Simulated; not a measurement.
# Cs2SbAgCl6, a composed functional: a self-consistent calculation at fixed positions

Program: an electronic-structure code (development build), plane waves with its own PAW datasets. The cell matches entry 1546185 of the Crystallography Open Database, at 1.032 times its volume per atom.

## Input

Lengths are in Å, energies in eV and positions fractional. Keys for the starting density, mixing and convergence are left out.

```yaml
crystal:
  lattice:
    - [0.0, 5.38825644, 5.38825644]
    - [5.38825644, 0.0, 5.38825644]
    - [5.38825644, 5.38825644, 0.0]
  atoms:
    - { symbol: Cs, position: [0.25, 0.25, 0.25] }
    - { symbol: Cs, position: [0.75, 0.75, 0.75] }
    - { symbol: Sb, position: [0.0, 0.0, 0.0] }
    - { symbol: Ag, position: [0.5, 0.5, 0.5] }
    - { symbol: Cl, position: [0.75373, 0.24627, 0.24627] }
    - { symbol: Cl, position: [0.24627, 0.75373, 0.24627] }
    - { symbol: Cl, position: [0.24627, 0.75373, 0.75373] }
    - { symbol: Cl, position: [0.75373, 0.24627, 0.75373] }
    - { symbol: Cl, position: [0.24627, 0.24627, 0.75373] }
    - { symbol: Cl, position: [0.75373, 0.75373, 0.24627] }
kpoints:
  mp_grid: { grid: [3, 3, 3], shift: [0.0, 0.0, 0.0] }
magnetization:
  spin_polarized: false
scf:
  occupations: { method: fermi_dirac }
  lower_state_search: "off"
hamiltonian:
  pseudopotentials: { kind: paw }
  xc:
    exchange: { pbe: { weight: 1.0, kappa: 0.847, mu: 0.1664 } }
    correlation: pbe
basis:
  ecutwfc: 420
```

## Result

- Free energy: -31647.3137 eV per cell, -3164.7314 eV per atom (its zero depends on the PAW datasets)
- Energy extrapolated to zero smearing: -31647.3137 eV per cell
- Valence electrons: 94
- k-points at the start of the run: 4
- Spin: not polarised

Electrons near each atom are the smooth valence density's integral over a sphere (radii in Å: Cs 1.40, Sb 1.40, Ag 1.40, Cl 1.28). The spheres may overlap, only waves up to 11 Å⁻¹ are summed, and the values aren't ionic charges.

| Atom | Electrons |
|---|---|
| Cs 1 | 6.68 |
| Cs 2 | 6.68 |
| Sb 3 | 12.80 |
| Ag 4 | 17.85 |
| Cl 5 | 6.19 |
| Cl 6 | 6.19 |
| Cl 7 | 6.19 |
| Cl 8 | 6.19 |
| Cl 9 | 6.19 |
| Cl 10 | 6.19 |

Long-wave Fourier components of the smooth valence density, as its integral over the cell times exp(-iG·r), in electrons:

| h k l | d, Å | Re | Im |
|---|---|---|---|
| 0 0 1 | 6.222 | -3.46 | 0.00 |
| 0 1 0 | 6.222 | -3.46 | 0.00 |
| 1 0 0 | 6.222 | -3.46 | 0.00 |
| 1 1 1 | 6.222 | -3.46 | 0.00 |
| 0 1 1 | 5.388 | 27.8 | 0.00 |
| 1 0 1 | 5.388 | 27.8 | 0.00 |
| 1 1 0 | 5.388 | 27.8 | 0.00 |
| 1 -1 0 | 3.810 | 24.3 | 0.00 |
| 0 1 -1 | 3.810 | 24.3 | 0.00 |
| 1 0 -1 | 3.810 | 24.3 | 0.00 |
| 1 2 1 | 3.810 | 24.3 | 0.00 |
| 2 1 1 | 3.810 | 24.3 | 0.00 |
| 1 1 2 | 3.810 | 24.3 | 0.00 |
| 0 2 1 | 3.249 | -4.23 | 0.00 |

This state isn't known to be the ground state.
